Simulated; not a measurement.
# BaAg2Si2, a composed functional: a self-consistent calculation at fixed positions

Program: an electronic-structure code (development build), plane waves with its own PAW datasets. The cell is a known structure type with other elements put in, then strained and with its atoms displaced. It was generated, and needn't be a real material.

## Input

Lengths are in Å, energies in eV and positions fractional. Keys for the starting density, mixing and convergence are left out.

```yaml
crystal:
  lattice:
    - [0.000818, 4.507295, 0.021378]
    - [4.530114, 0.000818, 0.028857]
    - [2.23142, 2.228834, -5.318318]
  atoms:
    - { symbol: Ba, position: [0.009166, 0.000842, 0.99427] }
    - { symbol: Ag, position: [0.75538, 0.249228, 0.505607] }
    - { symbol: Ag, position: [0.233252, 0.725397, 0.498047] }
    - { symbol: Si, position: [0.37615, 0.367819, 0.251577] }
    - { symbol: Si, position: [0.620173, 0.603903, 0.755252] }
kpoints:
  mp_grid: { grid: [4, 4, 4], shift: [0.0, 0.0, 0.0] }
magnetization:
  spin_polarized: false
scf:
  occupations: { method: tetrahedron }
  lower_state_search: "off"
hamiltonian:
  pseudopotentials: { kind: paw }
  xc: { exchange: { rpw86: 0.79, pbe: 0.21 }, correlation: pbe }
basis:
  ecutwfc: 420
```

## Result

- Free energy: -22538.8741 eV per cell, -4507.7748 eV per atom (its zero depends on the PAW datasets)
- Valence electrons: 56
- k-points at the start of the run: 36
- Spin: not polarised

Electrons near each atom are the smooth valence density's integral over a sphere (radii in Å: Ba 1.40, Ag 1.40, Si 1.40). The spheres may overlap, only waves up to 11 Å⁻¹ are summed, and the values aren't ionic charges.

| Atom | Electrons |
|---|---|
| Ba 1 | 7.42 |
| Ag 2 | 18.18 |
| Ag 3 | 18.18 |
| Si 4 | 3.26 |
| Si 5 | 3.26 |

Long-wave Fourier components of the smooth valence density, as its integral over the cell times exp(-iG·r), in electrons:

| h k l | d, Å | Re | Im |
|---|---|---|---|
| 0 0 1 | 5.343 | -26.1 | 0.63 |
| 0 1 0 | 4.190 | 0.12 | -0.49 |
| 1 0 0 | 4.167 | 4.53 | -0.28 |
| 0 1 1 | 4.152 | 5.56 | 0.17 |
| 1 0 1 | 4.139 | -0.33 | -0.16 |
| 1 1 1 | 3.196 | -19.5 | -2.60 |
| 1 -1 0 | 3.195 | -20.0 | 0.76 |
| 0 1 -1 | 2.817 | 5.37 | 0.12 |
| 1 0 -1 | 2.808 | 3.04 | -0.29 |
| 0 1 2 | 2.783 | 1.20 | 0.08 |
| 1 0 2 | 2.782 | 6.87 | 0.04 |
| 1 1 0 | 2.762 | 26.2 | 2.53 |
| 1 -1 1 | 2.745 | 26.4 | -1.36 |
| 1 -1 -1 | 2.739 | 26.3 | -1.01 |

This state isn't known to be the ground state.
